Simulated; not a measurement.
# O7C4H4, r2SCAN: a self-consistent calculation at fixed positions

Program: an electronic-structure code (development build), plane waves with its own PAW datasets. The cell is a crystal's, with a point defect. It was generated, and needn't be a real material.

## Input

Lengths are in Å, energies in eV and positions fractional. Keys for the starting density, mixing and convergence are left out.

```yaml
crystal:
  lattice:
    - [5.322604, -0.002892, 0.002037]
    - [-0.003264, 5.986474, 0.004585]
    - [-2.366437, 0.005026, 4.908797]
  atoms:
    - { symbol: O, position: [0.325595, 0.609736, 0.187659] }
    - { symbol: O, position: [0.689677, 0.091526, 0.317662] }
    - { symbol: O, position: [0.683632, 0.395132, 0.823132] }
    - { symbol: O, position: [0.165122, 0.399405, 0.799143] }
    - { symbol: O, position: [0.832649, 0.888208, 0.701401] }
    - { symbol: O, position: [0.815004, 0.598003, 0.210691] }
    - { symbol: O, position: [0.189074, 0.109691, 0.319422] }
    - { symbol: C, position: [0.354237, 0.509588, 0.995083] }
    - { symbol: C, position: [0.642829, 0.004212, 0.504673] }
    - { symbol: C, position: [0.636946, 0.507166, 0.988998] }
    - { symbol: C, position: [0.358071, 0.992826, 0.487916] }
    - { symbol: H, position: [0.998521, 0.408279, 0.819107] }
    - { symbol: H, position: [0.004725, 0.905403, 0.683572] }
    - { symbol: H, position: [0.01893, 0.582906, 0.191953] }
    - { symbol: H, position: [0.99394, 0.097095, 0.327756] }
kpoints:
  mp_grid: { grid: [4, 3, 4], shift: [0.5, 0.5, 0.0] }
magnetization:
  spin_polarized: false
scf:
  occupations: { method: fermi_dirac }
  lower_state_search: "off"
hamiltonian:
  pseudopotentials: { kind: paw }
  xc: r2scan
total_charge: 1
basis:
  ecutwfc: 500
```

## Result

- Free energy: -5044.2971 eV per cell, -336.2865 eV per atom (its zero depends on the PAW datasets)
- Energy extrapolated to zero smearing: -5044.2362 eV per cell
- Valence electrons: 61
- k-points at the start of the run: 24
- Spin: not polarised

Electrons near each atom are the smooth valence density's integral over a sphere (radii in Å: O 0.95, C 1.06, H 0.66). The spheres may overlap, only waves up to 11 Å⁻¹ are summed, and the values aren't ionic charges.

| Atom | Electrons |
|---|---|
| O 1 | 5.87 |
| O 2 | 5.88 |
| O 3 | 5.94 |
| O 4 | 6.12 |
| O 5 | 6.04 |
| O 6 | 5.97 |
| O 7 | 6.08 |
| C 8 | 5.39 |
| C 9 | 5.39 |
| C 10 | 5.57 |
| C 11 | 4.81 |
| H 12 | 1.12 |
| H 13 | 1.03 |
| H 14 | 0.71 |
| H 15 | 0.82 |

Long-wave Fourier components of the smooth valence density, as its integral over the cell times exp(-iG·r), in electrons:

| h k l | d, Å | Re | Im |
|---|---|---|---|
| 0 1 0 | 5.987 | -4.80 | -2.50 |
| 0 0 1 | 4.910 | 1.25 | -4.65 |
| 1 0 0 | 4.795 | -1.98 | 5.03 |
| 1 0 -1 | 4.559 | 2.86 | -4.55 |
| 0 1 1 | 3.799 | -17.8 | -2.49 |
| 0 1 -1 | 3.793 | -23.7 | 5.08 |
| 1 -1 0 | 3.743 | 3.92 | 2.67 |
| 1 1 0 | 3.742 | -1.15 | 3.92 |
| 1 -1 -1 | 3.630 | 5.21 | -4.28 |
| 1 1 -1 | 3.624 | 11.9 | -1.04 |
| 0 2 0 | 2.993 | 17.2 | -4.17 |
| 1 0 1 | 2.865 | -4.46 | 1.67 |
| 1 0 -2 | 2.715 | -8.57 | -2.33 |
| 2 0 -1 | 2.656 | -4.00 | -3.20 |

This state isn't known to be the ground state.
